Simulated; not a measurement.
# Bi2OK2Pb2, PBE: a self-consistent calculation at fixed positions

Program: an electronic-structure code (development build), plane waves with its own PAW datasets. The cell is a known structure type with other elements put in, then strained and with its atoms displaced. It was generated, and needn't be a real material.

## Input

Lengths are in Å, energies in eV and positions fractional. Keys for the starting density, mixing and convergence are left out.

```yaml
crystal:
  lattice:
    - [2.925351, 5.107173, 0.031796]
    - [-3.008934, 5.15543, -0.010832]
    - [0.057468, 0.016317, 7.95742]
  atoms:
    - { symbol: Bi, position: [0.991112, 0.996563, 0.283763] }
    - { symbol: Bi, position: [0.005489, 0.009155, 0.716716] }
    - { symbol: O, position: [0.016683, 0.006122, 0.496732] }
    - { symbol: K, position: [0.329869, 0.33101, 0.492162] }
    - { symbol: K, position: [0.667941, 0.665017, 0.503404] }
    - { symbol: Pb, position: [0.343488, 0.331182, 0.004868] }
    - { symbol: Pb, position: [0.667707, 0.677258, 0.004386] }
kpoints:
  mp_grid: { grid: [4, 4, 3], shift: [0.5, 0.0, 0.0] }
magnetization:
  spin_polarized: false
scf:
  occupations: { method: gaussian, width: 0.1076 }
  lower_state_search: "off"
hamiltonian:
  pseudopotentials: { kind: paw }
  xc: pbe
basis:
  ecutwfc: 420
```

## Result

- Free energy: -52242.4095 eV per cell, -7463.2014 eV per atom (its zero depends on the PAW datasets)
- Energy extrapolated to zero smearing: -52242.3994 eV per cell
- Valence electrons: 82
- k-points at the start of the run: 24
- Spin: not polarised

Electrons near each atom are the smooth valence density's integral over a sphere (radii in Å: Bi 1.40, O 0.95, K 1.40, Pb 1.40). The spheres may overlap, only waves up to 11 Å⁻¹ are summed, and the values aren't ionic charges.

| Atom | Electrons |
|---|---|
| Bi 1 | 13.57 |
| Bi 2 | 13.42 |
| O 3 | 6.23 |
| K 4 | 7.84 |
| K 5 | 7.84 |
| Pb 6 | 11.88 |
| Pb 7 | 11.88 |

Long-wave Fourier components of the smooth valence density, as its integral over the cell times exp(-iG·r), in electrons:

| h k l | d, Å | Re | Im |
|---|---|---|---|
| 0 0 1 | 7.957 | -1.99 | -1.06 |
| 0 1 0 | 5.173 | 11.7 | -0.45 |
| 1 1 0 | 5.131 | 10.3 | -0.38 |
| 1 0 0 | 5.101 | 10.5 | 0.05 |
| 0 1 -1 | 4.358 | -13.0 | 0.35 |
| 1 0 1 | 4.323 | -13.3 | 1.19 |
| 1 1 1 | 4.320 | -10.9 | 1.80 |
| 0 1 1 | 4.316 | -12.1 | 0.84 |
| 1 1 -1 | 4.304 | -15.3 | 1.23 |
| 1 0 -1 | 4.266 | -14.2 | 0.58 |
| 0 0 2 | 3.978 | 17.2 | -0.53 |
| 0 1 -2 | 3.170 | -23.6 | -0.27 |
| 1 0 2 | 3.159 | -23.7 | 0.17 |
| 1 1 2 | 3.151 | -25.1 | 0.31 |

This state isn't known to be the ground state.
